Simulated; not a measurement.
# Li4Ca2, PBE: a self-consistent calculation at fixed positions

Program: an electronic-structure code (development build), plane waves with its own PAW datasets. The cell is strained, with displaced atoms. It was generated, and needn't be a real material.

## Input

Lengths are in Å, energies in eV and positions fractional. Keys for the starting density, mixing and convergence are left out.

```yaml
crystal:
  lattice:
    - [-0.005502, 4.558832, 4.560179]
    - [4.334377, 0.036838, 4.51784]
    - [4.318998, 4.501113, 0.052217]
  atoms:
    - { symbol: Li, position: [0.619408, 0.620248, 0.620031] }
    - { symbol: Li, position: [0.123779, 0.622342, 0.649584] }
    - { symbol: Li, position: [0.605864, 0.619675, 0.169628] }
    - { symbol: Li, position: [0.647592, 0.105054, 0.6541] }
    - { symbol: Ca, position: [0.014048, 0.995566, 0.97603] }
    - { symbol: Ca, position: [0.272869, 0.214717, 0.247816] }
kpoints:
  mp_grid: { grid: [4, 4, 4], shift: [0.5, 0.0, 0.0] }
magnetization:
  spin_polarized: false
scf:
  occupations: { method: fermi_dirac }
  lower_state_search: "off"
hamiltonian:
  pseudopotentials: { kind: paw }
  xc: pbe
basis:
  ecutwfc: 420
```

## Result

- Free energy: -4452.4773 eV per cell, -742.0796 eV per atom (its zero depends on the PAW datasets)
- Energy extrapolated to zero smearing: -4452.4036 eV per cell
- Valence electrons: 32
- k-points at the start of the run: 32
- Spin: not polarised

Electrons near each atom are the smooth valence density's integral over a sphere (radii in Å: Li 1.40, Ca 1.40). The spheres may overlap, only waves up to 11 Å⁻¹ are summed, and the values aren't ionic charges.

| Atom | Electrons |
|---|---|
| Li 1 | 2.46 |
| Li 2 | 2.46 |
| Li 3 | 2.46 |
| Li 4 | 2.47 |
| Ca 5 | 8.30 |
| Ca 6 | 8.31 |

Long-wave Fourier components of the smooth valence density, as its integral over the cell times exp(-iG·r), in electrons:

| h k l | d, Å | Re | Im |
|---|---|---|---|
| 1 0 0 | 5.176 | 3.20 | -4.98 |
| 1 1 1 | 5.167 | 2.67 | 6.02 |
| 0 1 0 | 5.114 | 6.08 | -3.80 |
| 0 0 1 | 5.090 | 4.33 | -3.06 |
| 1 1 0 | 4.512 | 0.50 | -0.97 |
| 1 0 1 | 4.511 | 0.17 | 1.48 |
| 0 1 1 | 4.329 | 0.59 | -0.45 |
| 2 1 1 | 3.224 | 11.6 | -0.94 |
| 0 1 -1 | 3.157 | 11.5 | -0.32 |
| 1 -1 0 | 3.131 | 11.1 | -2.03 |
| 1 2 1 | 3.128 | 11.1 | 1.95 |
| 1 0 -1 | 3.120 | 11.3 | -3.13 |
| 1 1 2 | 3.116 | 11.2 | 1.24 |
| 2 0 1 | 2.728 | 9.33 | 6.53 |

This state isn't known to be the ground state.
